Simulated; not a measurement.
# Cs2SbAgCl6, r2SCAN: a self-consistent calculation at fixed positions

Program: an electronic-structure code (development build), plane waves with its own PAW datasets. The cell matches entry 1546185 of the Crystallography Open Database, at 1.020 times its volume per atom.

## Input

Lengths are in Å, energies in eV and positions fractional. Keys for the starting density, mixing and convergence are left out.

```yaml
crystal:
  lattice:
    - [0.0, 5.36822, 5.36822]
    - [5.36822, 0.0, 5.36822]
    - [5.36822, 5.36822, 0.0]
  atoms:
    - { symbol: Cs, position: [0.25, 0.25, 0.25], spin: 0.1 }
    - { symbol: Cs, position: [0.75, 0.75, 0.75], spin: 0.1 }
    - { symbol: Sb, position: [0.0, 0.0, 0.0], spin: 0.1 }
    - { symbol: Ag, position: [0.5, 0.5, 0.5], spin: 0.1 }
    - { symbol: Cl, position: [0.75373, 0.24627, 0.24627], spin: 0.1 }
    - { symbol: Cl, position: [0.24627, 0.75373, 0.24627], spin: 0.1 }
    - { symbol: Cl, position: [0.24627, 0.75373, 0.75373], spin: 0.1 }
    - { symbol: Cl, position: [0.75373, 0.24627, 0.75373], spin: 0.1 }
    - { symbol: Cl, position: [0.24627, 0.24627, 0.75373], spin: 0.1 }
    - { symbol: Cl, position: [0.75373, 0.75373, 0.24627], spin: 0.1 }
kpoints:
  mp_grid: { grid: [3, 3, 3], shift: [0.0, 0.0, 0.0] }
magnetization:
  spin_polarized: true
scf:
  occupations: { method: fermi_dirac, width: 0.0584 }
hamiltonian:
  pseudopotentials: { kind: paw }
  xc: r2scan
basis:
  ecutwfc: 500
total_charge: 1.0
```

## Result

- Free energy: -31995.1019 eV per cell, -3199.5102 eV per atom (its zero depends on the PAW datasets)
- Energy extrapolated to zero smearing: -31995.0902 eV per cell
- Valence electrons: 93
- k-points at the start of the run: 4
- Spin: collinear, with every site's spin moment under 0.01 μB

Electrons near each atom are the smooth valence density's integral over a sphere (radii in Å: Cs 1.40, Sb 1.40, Ag 1.40, Cl 1.28). The spheres may overlap, only waves up to 11 Å⁻¹ are summed, and the values aren't ionic charges.

| Atom | Electrons |
|---|---|
| Cs 1 | 6.65 |
| Cs 2 | 6.65 |
| Sb 3 | 12.66 |
| Ag 4 | 17.75 |
| Cl 5 | 6.16 |
| Cl 6 | 6.16 |
| Cl 7 | 6.16 |
| Cl 8 | 6.16 |
| Cl 9 | 6.16 |
| Cl 10 | 6.16 |

Long-wave Fourier components of the smooth valence density, as its integral over the cell times exp(-iG·r), in electrons:

| h k l | d, Å | Re | Im |
|---|---|---|---|
| 0 0 1 | 6.199 | -3.47 | 0.00 |
| 0 1 0 | 6.199 | -3.47 | 0.00 |
| 1 0 0 | 6.199 | -3.47 | 0.00 |
| 1 1 1 | 6.199 | -3.47 | 0.00 |
| 0 1 1 | 5.368 | 27.5 | 0.00 |
| 1 0 1 | 5.368 | 27.5 | 0.00 |
| 1 1 0 | 5.368 | 27.5 | 0.00 |
| 0 1 -1 | 3.796 | 24.1 | 0.00 |
| 1 0 -1 | 3.796 | 24.1 | 0.00 |
| 1 1 2 | 3.796 | 24.1 | 0.00 |
| 1 2 1 | 3.796 | 24.1 | 0.00 |
| 1 -1 0 | 3.796 | 24.1 | 0.00 |
| 2 1 1 | 3.796 | 24.1 | 0.00 |
| 0 1 2 | 3.237 | -4.25 | 0.00 |

This state isn't known to be the ground state.
